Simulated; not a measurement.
# Fe4Ce2, r2SCAN: a self-consistent calculation at fixed positions

Program: an electronic-structure code (development build), plane waves with its own PAW datasets. The cell is disordered. It was generated, and needn't be a real material.

## Input

Lengths are in Å, energies in eV and positions fractional. Keys for the starting density, mixing and convergence are left out.

```yaml
crystal:
  lattice:
    - [4.936676, 0.751173, 0.869357]
    - [-0.193571, 5.058991, 0.248398]
    - [0.486763, -0.690727, 4.16783]
  atoms:
    - { symbol: Fe, position: [0.466385, 0.365906, 0.699623] }
    - { symbol: Fe, position: [0.06251, 0.188068, 0.835729] }
    - { symbol: Fe, position: [0.145058, 0.746264, 0.889473] }
    - { symbol: Fe, position: [0.491668, 0.546943, 0.226523] }
    - { symbol: Ce, position: [0.952786, 0.51221, 0.416816] }
    - { symbol: Ce, position: [0.462189, 0.041595, 0.150947] }
kpoints:
  mp_grid: { grid: [4, 4, 5], shift: [0.0, 0.0, 0.0] }
magnetization:
  spin_polarized: false
scf:
  occupations: { method: fermi_dirac }
  lower_state_search: standard
hamiltonian:
  pseudopotentials: { kind: paw }
  xc: r2scan
basis:
  ecutwfc: 500
```

## Result

- Free energy: -31117.9244 eV per cell, -5186.3207 eV per atom (its zero depends on the PAW datasets)
- Energy extrapolated to zero smearing: -31117.7429 eV per cell
- Valence electrons: 88
- k-points at the start of the run: 42
- Spin: not polarised

Electrons near each atom are the smooth valence density's integral over a sphere (radii in Å: Fe 1.40, Ce 1.40). The spheres may overlap, only waves up to 11 Å⁻¹ are summed, and the values aren't ionic charges.

| Atom | Electrons |
|---|---|
| Fe 1 | 16.24 |
| Fe 2 | 15.93 |
| Fe 3 | 15.97 |
| Fe 4 | 16.19 |
| Ce 5 | 9.72 |
| Ce 6 | 9.70 |

Long-wave Fourier components of the smooth valence density, as its integral over the cell times exp(-iG·r), in electrons:

| h k l | d, Å | Re | Im |
|---|---|---|---|
| 0 1 0 | 4.972 | -18.1 | -6.87 |
| 1 0 0 | 4.841 | -6.23 | -19.6 |
| 0 0 1 | 4.062 | 12.8 | 10.2 |
| 1 1 0 | 3.774 | 16.3 | 2.13 |
| 1 0 1 | 3.640 | 17.6 | 5.85 |
| 0 1 -1 | 3.416 | -2.22 | -0.34 |
| 1 -1 0 | 3.226 | 10.4 | -5.99 |
| 1 -1 1 | 2.968 | 2.22 | 6.14 |
| 0 1 1 | 2.931 | 21.3 | 11.4 |
| 1 1 1 | 2.907 | 0.42 | 2.64 |
| 1 0 -1 | 2.762 | -3.96 | -24.5 |
| 1 1 -1 | 2.642 | 13.8 | -7.40 |
| 0 2 0 | 2.486 | -4.35 | -5.11 |
| 2 0 0 | 2.420 | 28.3 | -8.54 |

This state isn't known to be the ground state.
